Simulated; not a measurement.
# Cu2GeCe, r2SCAN: a self-consistent calculation at fixed positions

Program: an electronic-structure code (development build), plane waves with its own PAW datasets. The cell is a known structure type with other elements put in, then strained and with its atoms displaced. It was generated, and needn't be a real material.

## Input

Lengths are in Å, energies in eV and positions fractional. Keys for the starting density, mixing and convergence are left out.

```yaml
crystal:
  lattice:
    - [-0.006721, 3.307306, 3.40722]
    - [3.393691, -0.011425, 3.411924]
    - [3.346729, 3.265049, 0.035537]
  atoms:
    - { symbol: Cu, position: [0.23466, 0.263287, 0.243441] }
    - { symbol: Cu, position: [0.731886, 0.754489, 0.758762] }
    - { symbol: Ge, position: [0.468171, 0.521639, 0.509176] }
    - { symbol: Ce, position: [0.983921, 0.021267, 0.996942] }
kpoints:
  mp_grid: { grid: [5, 5, 5], shift: [0.0, 0.5, 0.0] }
magnetization:
  spin_polarized: false
scf:
  occupations: { method: fermi_dirac }
  lower_state_search: standard
hamiltonian:
  pseudopotentials: { kind: paw }
  xc: r2scan
basis:
  ecutwfc: 500
```

## Result

- Free energy: -24155.8691 eV per cell, -6038.9673 eV per atom (its zero depends on the PAW datasets)
- Energy extrapolated to zero smearing: -24155.8007 eV per cell
- Valence electrons: 64
- k-points at the start of the run: 63
- Spin: not polarised

Electrons near each atom are the smooth valence density's integral over a sphere (radii in Å: Cu 1.40, Ge 1.40, Ce 1.40). The spheres may overlap, only waves up to 11 Å⁻¹ are summed, and the values aren't ionic charges.

| Atom | Electrons |
|---|---|
| Cu 1 | 18.45 |
| Cu 2 | 18.44 |
| Ge 3 | 12.78 |
| Ce 4 | 9.31 |

Long-wave Fourier components of the smooth valence density, as its integral over the cell times exp(-iG·r), in electrons:

| h k l | d, Å | Re | Im |
|---|---|---|---|
| 0 1 0 | 3.894 | -5.36 | 0.67 |
| 1 0 0 | 3.888 | -4.60 | -1.57 |
| 1 1 1 | 3.876 | -4.90 | -0.18 |
| 0 0 1 | 3.822 | -3.02 | 0.74 |
| 1 1 0 | 3.392 | -14.9 | -1.04 |
| 0 1 1 | 3.373 | -15.1 | -0.68 |
| 1 0 1 | 3.292 | -14.9 | -0.91 |
| 1 2 1 | 2.406 | 37.0 | -1.83 |
| 1 0 -1 | 2.377 | 36.2 | 5.20 |
| 1 -1 0 | 2.375 | 35.8 | 7.46 |
| 2 1 1 | 2.373 | 36.2 | 5.71 |
| 0 1 -1 | 2.351 | 36.2 | -2.28 |
| 1 1 2 | 2.337 | 36.1 | 0.50 |
| 2 2 1 | 2.047 | -6.28 | -0.65 |

This state isn't known to be the ground state.
